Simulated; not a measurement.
# Bi2Br2S2, r2SCAN: a self-consistent calculation at fixed positions

Program: an electronic-structure code (development build), plane waves with its own PAW datasets. The cell is a known structure type with other elements put in, at an estimated volume. It was generated, and needn't be a real material. It carries a charge of -1 e.

## Input

Lengths are in Å, energies in eV and positions fractional. Keys for the starting density, mixing and convergence are left out.

```yaml
crystal:
  lattice:
    - [6.322678, 0.0, 0.0]
    - [0.0, 4.333521, 0.0]
    - [-0.205411, 0.0, 8.847335]
  atoms:
    - { symbol: Bi, position: [0.049, 0.25, 0.202] }
    - { symbol: Bi, position: [0.951, 0.75, 0.798] }
    - { symbol: Br, position: [0.737, 0.25, 0.027], spin: 1.0 }
    - { symbol: Br, position: [0.263, 0.75, 0.973] }
    - { symbol: S, position: [0.351, 0.25, 0.364] }
    - { symbol: S, position: [0.649, 0.75, 0.636] }
kpoints:
  mp_grid: { grid: [3, 4, 2], shift: [0.0, 0.5, 0.0] }
magnetization:
  spin_polarized: true
scf:
  occupations: { method: fermi_dirac, width: 0.0922 }
hamiltonian:
  pseudopotentials: { kind: paw }
  xc: r2scan
basis:
  ecutwfc: 500
total_charge: -1.0
```

## Result

- Free energy: -32212.9390 eV per cell, -5368.8232 eV per atom (its zero depends on the PAW datasets)
- Energy extrapolated to zero smearing: -32212.8816 eV per cell
- Valence electrons: 57
- k-points at the start of the run: 8
- Spin: collinear, with every site's spin moment under 0.01 μB

Electrons near each atom are the smooth valence density's integral over a sphere (radii in Å: Bi 1.40, Br 1.40, S 1.32). The spheres may overlap, only waves up to 11 Å⁻¹ are summed, and the values aren't ionic charges.

| Atom | Electrons |
|---|---|
| Bi 1 | 12.89 |
| Bi 2 | 12.89 |
| Br 3 | 6.23 |
| Br 4 | 6.23 |
| S 5 | 5.23 |
| S 6 | 5.23 |

Long-wave Fourier components of the smooth valence density, as the integral over the cell of the density times exp(-iG·r), in electrons:

| h k l | d, Å | Re | Im |
|---|---|---|---|
| 0 0 1 | 8.847 | 13.2 | 0.00 |
| 1 0 0 | 6.321 | 16.8 | 0.00 |
| 1 0 -1 | 5.201 | 20.1 | 0.00 |
| 1 0 1 | 5.088 | -1.38 | 0.00 |
| 0 0 2 | 4.424 | -10.0 | 0.00 |
| 0 1 1 | 3.892 | -25.8 | 0.00 |
| 0 1 -1 | 3.892 | 25.8 | 0.00 |
| 1 0 -2 | 3.664 | -19.8 | 0.00 |
| 1 0 2 | 3.585 | -9.54 | 0.00 |
| 1 1 0 | 3.574 | -3.50 | 0.00 |
| 1 -1 0 | 3.574 | 3.50 | 0.00 |
| 1 1 -1 | 3.329 | 21.5 | 0.00 |
| 1 -1 -1 | 3.329 | -21.5 | 0.00 |
| 1 1 1 | 3.299 | -4.58 | 0.00 |

This state isn't known to be the ground state.
